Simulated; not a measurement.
# H3Yb2, r2SCAN: a self-consistent calculation at fixed positions

Program: an electronic-structure code (development build), plane waves with its own PAW datasets. The cell is a crystal's, with a point defect. It was generated, and needn't be a real material.

## Input

Lengths are in Å, energies in eV and positions fractional. Keys for the starting density, mixing and convergence are left out.

```yaml
crystal:
  lattice:
    - [-2.548088, 0.113569, 2.586271]
    - [2.601351, -0.004439, 2.639534]
    - [-0.118008, 5.208859, 0.10913]
  atoms:
    - { symbol: H, position: [0.496806, 0.00619, 0.759431] }
    - { symbol: H, position: [0.003595, 0.48574, 0.737568] }
    - { symbol: H, position: [0.492203, 0.032011, 0.247816] }
    - { symbol: Yb, position: [0.992998, 0.945263, 0.970954] }
    - { symbol: Yb, position: [0.481959, 0.484776, 0.486717] }
kpoints:
  mp_grid: { grid: [5, 5, 4], shift: [0.5, 0.5, 0.5] }
magnetization:
  spin_polarized: false
scf:
  occupations: { method: fermi_dirac, width: 0.0487 }
  lower_state_search: standard
hamiltonian:
  pseudopotentials: { kind: paw }
  xc: r2scan
basis:
  ecutwfc: 500
```

## Result

- Free energy: -27662.0473 eV per cell, -5532.4095 eV per atom (its zero depends on the PAW datasets)
- Energy extrapolated to zero smearing: -27662.0283 eV per cell
- Valence electrons: 51
- k-points at the start of the run: 50
- Spin: not polarised

Electrons near each atom are the smooth valence density's integral over a sphere (radii in Å: H 0.66, Yb 1.40). The spheres may overlap, only waves up to 11 Å⁻¹ are summed, and the values aren't ionic charges.

| Atom | Electrons |
|---|---|
| H 1 | 0.71 |
| H 2 | 0.71 |
| H 3 | 0.68 |
| Yb 4 | 22.09 |
| Yb 5 | 22.07 |

Long-wave Fourier components of the smooth valence density, as its integral over the cell times exp(-iG·r), in electrons:

| h k l | d, Å | Re | Im |
|---|---|---|---|
| 0 0 1 | 5.201 | -0.27 | 2.95 |
| 0 1 0 | 3.705 | -0.13 | 4.14 |
| 1 0 0 | 3.625 | -0.76 | -1.34 |
| 1 0 1 | 3.065 | 32.4 | 7.75 |
| 0 1 -1 | 3.022 | 33.0 | 3.59 |
| 0 1 1 | 3.014 | 30.5 | 10.5 |
| 1 0 -1 | 2.891 | 31.9 | -2.48 |
| 1 1 0 | 2.611 | 26.6 | 8.93 |
| 0 0 2 | 2.601 | 26.8 | 7.83 |
| 1 -1 0 | 2.572 | 27.1 | -4.28 |
| 1 1 1 | 2.374 | -1.50 | 2.87 |
| 1 -1 1 | 2.349 | -0.21 | -3.73 |
| 1 1 -1 | 2.295 | -0.30 | 1.74 |
| 1 -1 -1 | 2.264 | -1.33 | -4.74 |

This state isn't known to be the ground state.
